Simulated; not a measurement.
# ReAg2Cl6, a composed functional: a self-consistent calculation at fixed positions

Program: an electronic-structure code (development build), plane waves with its own PAW datasets. The cell is strained, with displaced atoms. It was generated, and needn't be a real material.

## Input

Lengths are in Å, energies in eV and positions fractional. Keys for the starting density, mixing and convergence are left out.

```yaml
crystal:
  lattice:
    - [6.713969, 0.064638, 0.02728]
    - [-3.301006, 5.80049, -0.012799]
    - [-3.31518, 1.912774, 5.684748]
  atoms:
    - { symbol: Re, position: [0.510354, 0.526997, 0.492841] }
    - { symbol: Ag, position: [0.766536, 0.219517, 0.313371] }
    - { symbol: Ag, position: [0.246129, 0.760278, 0.715196] }
    - { symbol: Cl, position: [0.370374, 0.264639, 0.243376] }
    - { symbol: Cl, position: [0.705515, 0.823157, 0.278623] }
    - { symbol: Cl, position: [0.154535, 0.616944, 0.243239] }
    - { symbol: Cl, position: [0.603905, 0.728078, 0.770317] }
    - { symbol: Cl, position: [0.28552, 0.177799, 0.766411] }
    - { symbol: Cl, position: [0.862583, 0.393975, 0.734197] }
kpoints:
  mp_grid: { grid: [2, 2, 2], shift: [0, 0, 0] }
magnetization:
  spin_polarized: false
scf:
  occupations: { method: fermi_dirac, width: 0.138 }
hamiltonian:
  pseudopotentials: { kind: paw }
  xc: { preset: r2scan0, exx: 0.051 }
basis:
  ecutwfc: 500
```

## Result

The hybrid ran on the mesh above. Its free energy and density were then corrected to a 3×3×3 mesh, by adding the change that an r2SCAN run showed between the two meshes.

- Free energy: -32593.1610 eV per cell, -3621.4623 eV per atom (its zero depends on the PAW datasets)
- Valence electrons: 95
- k-points at the start of the run: 8
- Spin: not polarised

Electrons near each atom are the smooth valence density's integral over a sphere (radii in Å: Re 1.40, Ag 1.40, Cl 1.28). The spheres may overlap, only waves up to 11 Å⁻¹ are summed, and the values aren't ionic charges.

| Atom | Electrons |
|---|---|
| Re 1 | 13.63 |
| Ag 2 | 17.81 |
| Ag 3 | 17.93 |
| Cl 4 | 6.17 |
| Cl 5 | 6.46 |
| Cl 6 | 6.25 |
| Cl 7 | 6.25 |
| Cl 8 | 6.19 |
| Cl 9 | 6.23 |

Long-wave Fourier components of the smooth valence density, as its integral over the cell times exp(-iG·r), in electrons:

| h k l | d, Å | Re | Im |
|---|---|---|---|
| 0 0 1 | 5.698 | -22.1 | 0.48 |
| 1 0 0 | 5.562 | -14.4 | -0.58 |
| 0 1 0 | 5.519 | -12.8 | 2.46 |
| 1 -1 -1 | 5.456 | -9.66 | -1.12 |
| 1 0 -1 | 4.821 | -14.8 | -4.78 |
| 0 1 1 | 4.818 | -14.3 | -1.44 |
| 1 -1 0 | 4.798 | -14.1 | 5.26 |
| 1 0 1 | 3.466 | 30.0 | -4.76 |
| 0 1 -1 | 3.447 | 29.2 | 1.77 |
| 1 -1 -2 | 3.423 | 31.5 | -1.78 |
| 1 1 0 | 3.393 | 23.9 | -2.24 |
| 2 -1 -1 | 3.356 | 24.2 | -1.42 |
| 1 -2 -1 | 3.337 | 28.5 | 0.09 |
| 1 -1 1 | 2.950 | 5.73 | -3.96 |

This state isn't known to be the ground state.
